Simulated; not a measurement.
# IrCl6Ba2Ca, PBEsol: a self-consistent calculation at fixed positions

Program: an electronic-structure code (development build), plane waves with its own PAW datasets. The cell is a known structure type with other elements put in, then strained and with its atoms displaced. It was generated, and needn't be a real material.

## Input

Lengths are in Å, energies in eV and positions fractional. Keys for the starting density, mixing and convergence are left out.

```yaml
crystal:
  lattice:
    - [-0.066843, 4.919238, 5.105482]
    - [5.194933, -0.132161, 5.1708]
    - [5.184782, 4.974404, -0.122009]
  atoms:
    - { symbol: Ir, position: [0.533018, 0.498107, 0.475859] }
    - { symbol: Cl, position: [0.740347, 0.26279, 0.26578] }
    - { symbol: Cl, position: [0.270012, 0.700021, 0.298147] }
    - { symbol: Cl, position: [0.291343, 0.67303, 0.744274] }
    - { symbol: Cl, position: [0.726183, 0.286887, 0.701127] }
    - { symbol: Cl, position: [0.249235, 0.266954, 0.698683] }
    - { symbol: Cl, position: [0.74795, 0.747573, 0.258253] }
    - { symbol: Ba, position: [0.274621, 0.238737, 0.279362] }
    - { symbol: Ba, position: [0.731528, 0.773339, 0.778981] }
    - { symbol: Ca, position: [0.027938, 0.966422, 0.032329] }
kpoints:
  mp_grid: { grid: [3, 3, 3], shift: [0.0, 0.0, 0.0] }
magnetization:
  spin_polarized: false
scf:
  occupations: { method: fermi_dirac, width: 0.0122 }
  lower_state_search: "off"
hamiltonian:
  pseudopotentials: { kind: paw }
  xc: pbesol
basis:
  ecutwfc: 420
```

## Result

- Free energy: -31695.5848 eV per cell, -3169.5585 eV per atom (its zero depends on the PAW datasets)
- Energy extrapolated to zero smearing: -31695.5828 eV per cell
- Valence electrons: 89
- k-points at the start of the run: 14
- Spin: not polarised

Electrons near each atom are the smooth valence density's integral over a sphere (radii in Å: Ir 1.40, Cl 1.28, Ba 1.40, Ca 1.40). The spheres may overlap, only waves up to 11 Å⁻¹ are summed, and the values aren't ionic charges.

| Atom | Electrons |
|---|---|
| Ir 1 | 16.58 |
| Cl 2 | 6.31 |
| Cl 3 | 6.40 |
| Cl 4 | 6.27 |
| Cl 5 | 6.48 |
| Cl 6 | 6.23 |
| Cl 7 | 6.29 |
| Ba 8 | 7.28 |
| Ba 9 | 7.26 |
| Ca 10 | 8.54 |

Long-wave Fourier components of the smooth valence density, as its integral over the cell times exp(-iG·r), in electrons:

| h k l | d, Å | Re | Im |
|---|---|---|---|
| 0 1 0 | 6.020 | -12.3 | 0.67 |
| 0 0 1 | 6.002 | -13.1 | -4.13 |
| 1 0 0 | 5.914 | -11.7 | 1.78 |
| 1 1 1 | 5.813 | -8.84 | -0.87 |
| 0 1 1 | 5.223 | 21.2 | 4.98 |
| 1 1 0 | 5.196 | 19.6 | 0.49 |
| 1 0 1 | 5.010 | 20.5 | -1.06 |
| 1 0 -1 | 3.705 | 18.0 | -0.68 |
| 0 1 -1 | 3.675 | 19.1 | 5.67 |
| 1 2 1 | 3.663 | 19.3 | -4.43 |
| 1 -1 0 | 3.643 | 19.4 | -1.76 |
| 1 1 2 | 3.588 | 17.6 | -3.63 |
| 2 1 1 | 3.542 | 17.4 | -9.02 |
| 1 1 -1 | 3.162 | -5.33 | 4.57 |

This state isn't known to be the ground state.
